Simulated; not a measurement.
# Ca2F2Br2, a composed functional: a self-consistent calculation at fixed positions

Program: an electronic-structure code (development build), plane waves with its own PAW datasets. The cell is a known structure type with other elements put in, at an estimated volume. It was generated, and needn't be a real material.

## Input

Lengths are in Å, energies in eV and positions fractional. Keys for the starting density, mixing and convergence are left out.

```yaml
crystal:
  lattice:
    - [3.935878, 0.0, 0.0]
    - [0.0, 3.935878, 0.0]
    - [0.0, 0.0, 8.070692]
  atoms:
    - { symbol: Ca, position: [0.0, 0.5, 0.14] }
    - { symbol: Ca, position: [0.5, 0.0, 0.86] }
    - { symbol: F, position: [0.0, 0.0, 0.0] }
    - { symbol: F, position: [0.5, 0.5, 0.0] }
    - { symbol: Br, position: [0.0, 0.5, 0.67] }
    - { symbol: Br, position: [0.5, 0.0, 0.33] }
kpoints:
  mp_grid: { grid: [5, 5, 3], shift: [0.5, 0.5, 0.5] }
magnetization:
  spin_polarized: false
scf:
  occupations: { method: methfessel_paxton, width: 0.2294 }
  lower_state_search: "off"
hamiltonian:
  pseudopotentials: { kind: paw }
  xc:
    exchange: { pbe: { weight: 1.0, kappa: 0.675, mu: 0.2526 } }
    correlation: lyp
basis:
  ecutwfc: 420
```

## Result

- Free energy: -10879.7400 eV per cell, -1813.2900 eV per atom (its zero depends on the PAW datasets)
- Energy extrapolated to zero smearing: -10879.7400 eV per cell
- Valence electrons: 48
- k-points at the start of the run: 12
- Spin: not polarised

Electrons near each atom are the smooth valence density's integral over a sphere (radii in Å: Ca 1.40, F 0.96, Br 1.40). The spheres may overlap, only waves up to 11 Å⁻¹ are summed, and the values aren't ionic charges.

| Atom | Electrons |
|---|---|
| Ca 1 | 8.51 |
| Ca 2 | 8.51 |
| F 3 | 6.77 |
| F 4 | 6.77 |
| Br 5 | 6.10 |
| Br 6 | 6.10 |

Long-wave Fourier components of the smooth valence density, as its integral over the cell times exp(-iG·r), in electrons:

| h k l | d, Å | Re | Im |
|---|---|---|---|
| 0 0 1 | 8.071 | 18.8 | 0.00 |
| 0 0 2 | 4.035 | 5.08 | 0.00 |
| 0 1 1 | 3.538 | 0.00 | 3.06 |
| 0 1 -1 | 3.538 | 0.00 | -3.06 |
| 1 0 1 | 3.538 | 0.00 | -3.06 |
| 1 0 -1 | 3.538 | 0.00 | 3.06 |
| 0 1 2 | 2.818 | 0.00 | 14.8 |
| 0 1 -2 | 2.818 | 0.00 | -14.8 |
| 1 0 2 | 2.818 | 0.00 | -14.8 |
| 1 0 -2 | 2.818 | 0.00 | 14.8 |
| 1 1 0 | 2.783 | -4.83 | 0.00 |
| 1 -1 0 | 2.783 | -4.83 | 0.00 |
| 0 0 3 | 2.690 | 5.83 | 0.00 |
| 1 1 1 | 2.631 | 5.86 | 0.00 |

This state isn't known to be the ground state.
